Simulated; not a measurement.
# Rb3Cl6Sc, a composed functional: a self-consistent calculation at fixed positions

Program: an electronic-structure code (development build), plane waves with its own PAW datasets. The cell is strained, with displaced atoms. It was generated, and needn't be a real material.

## Input

Lengths are in Å, energies in eV and positions fractional. Keys for the starting density, mixing and convergence are left out.

```yaml
crystal:
  lattice:
    - [-0.013183, 5.430614, 5.368222]
    - [5.41712, 0.036581, 5.318457]
    - [5.487876, 5.451606, -0.034175]
  atoms:
    - { symbol: Rb, position: [0.268565, 0.257173, 0.199428] }
    - { symbol: Rb, position: [0.72652, 0.719435, 0.800907] }
    - { symbol: Rb, position: [0.526272, 0.479705, 0.525802] }
    - { symbol: Cl, position: [0.238668, 0.773485, 0.771253] }
    - { symbol: Cl, position: [0.742955, 0.221034, 0.78893] }
    - { symbol: Cl, position: [0.781297, 0.247827, 0.205007] }
    - { symbol: Cl, position: [0.248874, 0.758976, 0.209208] }
    - { symbol: Cl, position: [0.762581, 0.785392, 0.231257] }
    - { symbol: Cl, position: [0.219262, 0.221181, 0.771674] }
    - { symbol: Sc, position: [0.022015, 0.99747, 0.983701] }
kpoints:
  mp_grid: { grid: [3, 3, 3], shift: [0.0, 0.5, 0.5] }
magnetization:
  spin_polarized: false
scf:
  occupations: { method: fermi_dirac }
  lower_state_search: "off"
hamiltonian:
  pseudopotentials: { kind: paw }
  xc: { exchange: { rpw86: 0.59, b88: 0.41 }, correlation: vwn5 }
basis:
  ecutwfc: 420
```

## Result

- Free energy: -18854.4264 eV per cell, -1885.4426 eV per atom (its zero depends on the PAW datasets)
- Energy extrapolated to zero smearing: -18854.4264 eV per cell
- Valence electrons: 80
- k-points at the start of the run: 14
- Spin: not polarised

Electrons near each atom are the smooth valence density's integral over a sphere (radii in Å: Rb 1.40, Cl 1.28, Sc 1.40). The spheres may overlap, only waves up to 11 Å⁻¹ are summed, and the values aren't ionic charges.

| Atom | Electrons |
|---|---|
| Rb 1 | 7.42 |
| Rb 2 | 7.42 |
| Rb 3 | 7.58 |
| Cl 4 | 6.30 |
| Cl 5 | 6.31 |
| Cl 6 | 6.27 |
| Cl 7 | 6.27 |
| Cl 8 | 6.28 |
| Cl 9 | 6.33 |
| Sc 10 | 9.70 |

Long-wave Fourier components of the smooth valence density, as its integral over the cell times exp(-iG·r), in electrons:

| h k l | d, Å | Re | Im |
|---|---|---|---|
| 0 0 1 | 6.299 | 13.6 | 2.18 |
| 1 0 0 | 6.268 | 3.14 | -0.01 |
| 1 1 1 | 6.246 | 6.94 | 1.26 |
| 0 1 0 | 6.191 | 5.20 | -0.90 |
| 0 1 1 | 5.458 | 14.3 | 0.20 |
| 1 0 1 | 5.423 | 13.9 | -2.34 |
| 1 1 0 | 5.360 | 14.5 | -3.35 |
| 1 1 2 | 3.868 | 14.2 | -1.34 |
| 1 0 -1 | 3.854 | 13.5 | -0.84 |
| 1 -1 0 | 3.827 | 13.9 | -2.31 |
| 2 1 1 | 3.818 | 14.2 | -4.98 |
| 0 1 -1 | 3.806 | 13.7 | -0.10 |
| 1 2 1 | 3.795 | 14.9 | 3.81 |
| 0 1 2 | 3.307 | -3.14 | 2.00 |

This state isn't known to be the ground state.
